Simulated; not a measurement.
# Cd, r2SCAN: a self-consistent calculation at fixed positions

Program: an electronic-structure code (development build), plane waves with its own PAW datasets. The system is an isolated atom, molecule or cluster in a periodic box.

## Input

Lengths are in Å, energies in eV and positions fractional. Keys for the starting density, mixing and convergence are left out.

```yaml
crystal:
  lattice:
    - [10.798949, 0.0, 0.0]
    - [0.0, 11.606694, 0.0]
    - [0.0, 0.0, 11.068443]
  atoms:
    - { symbol: Cd, position: [0.886643, 0.905359, 0.556299] }
kpoints:
  mp_grid: { grid: [1, 1, 1], shift: [0.0, 0.0, 0.0] }
magnetization:
  spin_polarized: false
scf:
  occupations: { method: cold, width: 0.1728 }
  lower_state_search: "off"
hamiltonian:
  pseudopotentials: { kind: paw }
  xc: r2scan
basis:
  ecutwfc: 500
```

## Result

- Free energy: -8267.1110 eV per cell, -8267.1110 eV per atom (its zero depends on the PAW datasets)
- Energy extrapolated to zero smearing: -8267.1110 eV per cell
- Valence electrons: 20
- k-points at the start of the run: 1
- Spin: not polarised

Electrons near each atom are the smooth valence density's integral over a sphere (radii in Å: Cd 1.40). The spheres may overlap, only waves up to 11 Å⁻¹ are summed, and the values aren't ionic charges.

| Atom | Electrons |
|---|---|
| Cd 1 | 18.60 |

Long-wave Fourier components of the smooth valence density, as its integral over the cell times exp(-iG·r), in electrons:

| h k l | d, Å | Re | Im |
|---|---|---|---|
| 0 1 0 | 11.607 | 16.1 | 10.9 |
| 0 0 1 | 11.068 | -18.1 | 6.69 |
| 1 0 0 | 10.799 | 14.6 | 12.6 |
| 0 1 1 | 8.010 | -18.2 | -4.47 |
| 0 1 -1 | 8.010 | -10.9 | -15.2 |
| 1 1 0 | 7.906 | 4.88 | 18.1 |
| 1 -1 0 | 7.906 | 18.6 | 2.19 |
| 1 0 1 | 7.729 | -17.5 | -6.54 |
| 1 0 -1 | 7.729 | -9.02 | -16.3 |
| 1 1 1 | 6.434 | -10.5 | -14.8 |
| 1 1 -1 | 6.434 | 1.62 | -18.0 |
| 1 -1 1 | 6.434 | -17.6 | 4.24 |
| 1 -1 -1 | 6.434 | -16.1 | -8.22 |
| 0 2 0 | 5.803 | 6.60 | 16.4 |

This state isn't known to be the ground state.
